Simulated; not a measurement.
# Ga3Mg3La3, r2SCAN: a self-consistent calculation at fixed positions

Program: an electronic-structure code (development build), plane waves with its own PAW datasets. The cell is a known structure type with other elements put in, at an estimated volume, with no exact symmetry. It was generated, and needn't be a real material.

## Input

Lengths are in Å, energies in eV and positions fractional. Keys for the starting density, mixing and convergence are left out.

```yaml
crystal:
  lattice:
    - [7.69969437, 0.03551192, -0.01037872]
    - [-3.81909238, 6.6508715, -0.02188286]
    - [-0.00627499, -0.01889952, 4.64543123]
  atoms:
    - { symbol: Ga, position: [0.30182, 0.659296, 0.472909] }
    - { symbol: Ga, position: [0.688681, 0.330283, 0.459052] }
    - { symbol: Ga, position: [0.016543, 0.015436, 0.993958] }
    - { symbol: Mg, position: [0.276233, 0.013393, 0.534272] }
    - { symbol: Mg, position: [0.763126, 0.768826, 0.504725] }
    - { symbol: Mg, position: [0.982296, 0.24484, 0.490061] }
    - { symbol: La, position: [0.588792, 0.027117, 0.983] }
    - { symbol: La, position: [0.438747, 0.42327, 0.014273] }
    - { symbol: La, position: [0.009157, 0.565465, 0.024823] }
kpoints:
  mp_grid: { grid: [3, 3, 4], shift: [0.5, 0.5, 0.0] }
magnetization:
  spin_polarized: false
scf:
  occupations: { method: fermi_dirac }
  lower_state_search: "off"
hamiltonian:
  pseudopotentials: { kind: paw }
  xc: r2scan
basis:
  ecutwfc: 500
```

## Result

- Free energy: -35948.1061 eV per cell, -3994.2340 eV per atom (its zero depends on the PAW datasets)
- Energy extrapolated to zero smearing: -35948.0579 eV per cell
- Valence electrons: 102
- k-points at the start of the run: 19
- Spin: not polarised

Electrons near each atom are the smooth valence density's integral over a sphere (radii in Å: Ga 1.40, Mg 1.40, La 1.40). The spheres may overlap, only waves up to 11 Å⁻¹ are summed, and the values aren't ionic charges.

| Atom | Electrons |
|---|---|
| Ga 1 | 12.06 |
| Ga 2 | 12.16 |
| Ga 3 | 11.94 |
| Mg 4 | 8.88 |
| Mg 5 | 8.81 |
| Mg 6 | 8.95 |
| La 7 | 8.18 |
| La 8 | 8.14 |
| La 9 | 8.20 |

Long-wave Fourier components of the smooth valence density, as its integral over the cell times exp(-iG·r), in electrons:

| h k l | d, Å | Re | Im |
|---|---|---|---|
| 1 0 0 | 6.695 | 5.11 | 0.46 |
| 0 1 0 | 6.668 | 2.97 | -4.41 |
| 1 -1 0 | 6.642 | -3.04 | -0.26 |
| 0 0 1 | 4.645 | -15.0 | -3.76 |
| 1 1 0 | 3.865 | 16.4 | -3.98 |
| 2 -1 0 | 3.850 | 13.7 | 9.03 |
| 1 -2 0 | 3.835 | 18.1 | -7.57 |
| 1 0 -1 | 3.828 | 3.99 | -1.56 |
| 0 1 -1 | 3.826 | 8.40 | -7.62 |
| 1 -1 1 | 3.810 | 12.4 | 2.00 |
| 1 0 1 | 3.805 | 7.46 | -1.00 |
| 1 -1 -1 | 3.804 | 10.6 | -4.13 |
| 0 1 1 | 3.797 | 6.06 | 4.68 |
| 2 0 0 | 3.347 | -2.31 | 0.86 |

This state isn't known to be the ground state.
